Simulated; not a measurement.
# Ho2I2O2, r2SCAN: a self-consistent calculation at fixed positions

Program: an electronic-structure code (development build), plane waves with its own PAW datasets. The cell is a known structure type with other elements put in, at an estimated volume. It was generated, and needn't be a real material.

## Input

Lengths are in Å, energies in eV and positions fractional. Keys for the starting density, mixing and convergence are left out.

```yaml
crystal:
  lattice:
    - [3.89441867, 0.0, 0.0]
    - [0.0, 3.89441867, 0.0]
    - [0.0, 0.0, 9.2745396]
  atoms:
    - { symbol: Ho, position: [0.75, 0.75, 0.38386] }
    - { symbol: Ho, position: [0.25, 0.25, 0.61614] }
    - { symbol: I, position: [0.25, 0.25, 0.17918] }
    - { symbol: I, position: [0.75, 0.75, 0.82082] }
    - { symbol: O, position: [0.75, 0.25, 0.5] }
    - { symbol: O, position: [0.25, 0.75, 0.5] }
kpoints:
  mp_grid: { grid: [5, 5, 2], shift: [0.0, 0.0, 0.5] }
magnetization:
  spin_polarized: false
scf:
  occupations: { method: methfessel_paxton, width: 0.0117 }
hamiltonian:
  pseudopotentials: { kind: paw }
  xc: r2scan
basis:
  ecutwfc: 500
```

## Result

- Free energy: -38859.7407 eV per cell, -6476.6235 eV per atom (its zero depends on the PAW datasets)
- Energy extrapolated to zero smearing: -38859.7407 eV per cell
- Valence electrons: 88
- k-points at the start of the run: 25 (the crystal's symmetry wasn't imposed)
- Spin: not polarised

Electrons near each atom are the smooth valence density's integral over a sphere (radii in Å: Ho 1.40, I 1.40, O 0.95). The spheres may overlap, only waves up to 11 Å⁻¹ are summed, and the values aren't ionic charges.

| Atom | Electrons |
|---|---|
| Ho 1 | 18.99 |
| Ho 2 | 18.99 |
| I 3 | 15.14 |
| I 4 | 15.14 |
| O 5 | 5.78 |
| O 6 | 5.78 |

Long-wave Fourier components of the smooth valence density, as its integral over the cell times exp(-iG·r), in electrons:

| h k l | d, Å | Re | Im |
|---|---|---|---|
| 0 0 1 | 9.274 | -27.4 | 0.00 |
| 0 0 2 | 4.637 | -2.17 | 0.00 |
| 0 1 1 | 3.591 | -1.09 | 0.00 |
| 0 1 -1 | 3.591 | 1.06 | 0.00 |
| 1 0 1 | 3.591 | -1.09 | 0.00 |
| 1 0 -1 | 3.591 | 1.06 | 0.00 |
| 0 0 3 | 3.091 | -13.5 | 0.00 |
| 0 1 2 | 2.982 | -42.4 | 0.00 |
| 0 1 -2 | 2.982 | 42.4 | 0.00 |
| 1 0 2 | 2.982 | -42.4 | 0.00 |
| 1 0 -2 | 2.982 | 42.4 | 0.00 |
| 1 1 0 | 2.754 | -35.4 | 0.00 |
| 1 -1 0 | 2.754 | 35.4 | 0.00 |
| 1 1 1 | 2.640 | 2.30 | 0.00 |

This state isn't known to be the ground state.
